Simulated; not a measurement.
# Ir4Y2, ωPBEh: a self-consistent calculation at fixed positions

Program: an electronic-structure code (development build), plane waves with its own PAW datasets. The cell is a known structure type with other elements put in, at an estimated volume. It was generated, and needn't be a real material.

## Input

Lengths are in Å, energies in eV and positions fractional. Keys for the starting density, mixing and convergence are left out.

```yaml
crystal:
  lattice:
    - [-2.238402, 3.607153, 3.678731]
    - [4.476804, 0.0, 0.0]
    - [2.238402, 3.607153, -3.678731]
  atoms:
    - { symbol: Ir, position: [0.21, 0.159, 0.892] }
    - { symbol: Ir, position: [0.608, 0.159, 0.29] }
    - { symbol: Ir, position: [0.79, 0.841, 0.108] }
    - { symbol: Ir, position: [0.392, 0.841, 0.71] }
    - { symbol: "Y", position: [0.797, 0.547, 0.703] }
    - { symbol: "Y", position: [0.203, 0.453, 0.297] }
kpoints:
  mp_grid: { grid: [2, 3, 2], shift: [0, 0, 0] }
magnetization:
  spin_polarized: false
scf:
  occupations: { method: fermi_dirac }
hamiltonian:
  pseudopotentials: { kind: paw }
  xc: wpbeh
basis:
  ecutwfc: 420
```

## Result

The hybrid ran on the mesh above. Its free energy and density were then corrected to a 4×5×4 mesh, by adding the change that a PBE run showed between the two meshes.

- Free energy: -55407.4085 eV per cell, -9234.5681 eV per atom (its zero depends on the PAW datasets)
- Valence electrons: 90
- k-points at the start of the run: 6
- Spin: not polarised

Electrons near each atom are the smooth valence density's integral over a sphere (radii in Å: Ir 1.40, Y 1.40). The spheres may overlap, only waves up to 11 Å⁻¹ are summed, and the values aren't ionic charges.

| Atom | Electrons |
|---|---|
| Ir 1 | 16.08 |
| Ir 2 | 16.08 |
| Ir 3 | 16.08 |
| Ir 4 | 16.08 |
| Y 5 | 8.83 |
| Y 6 | 8.83 |

Long-wave Fourier components of the smooth valence density, as its integral over the cell times exp(-iG·r), in electrons:

| h k l | d, Å | Re | Im |
|---|---|---|---|
| 1 0 0 | 5.151 | -10.1 | 0.00 |
| 0 0 1 | 5.151 | 10.1 | 0.00 |
| 0 1 0 | 3.825 | 13.5 | 0.00 |
| 1 -1 -1 | 3.825 | 13.5 | 0.00 |
| 1 0 -1 | 3.679 | -8.85 | 0.00 |
| 1 0 1 | 3.607 | 24.7 | 0.00 |
| 0 1 -1 | 2.644 | 14.9 | 0.00 |
| 1 1 0 | 2.644 | -14.9 | 0.00 |
| 1 -1 -2 | 2.644 | 14.9 | 0.00 |
| 2 -1 -1 | 2.644 | -14.9 | 0.00 |
| 0 1 2 | 2.624 | 23.2 | 0.00 |
| 1 1 1 | 2.624 | 23.2 | 0.00 |
| 1 -1 1 | 2.624 | 23.2 | 0.00 |
| 2 -1 0 | 2.624 | 23.2 | 0.00 |

This state isn't known to be the ground state.
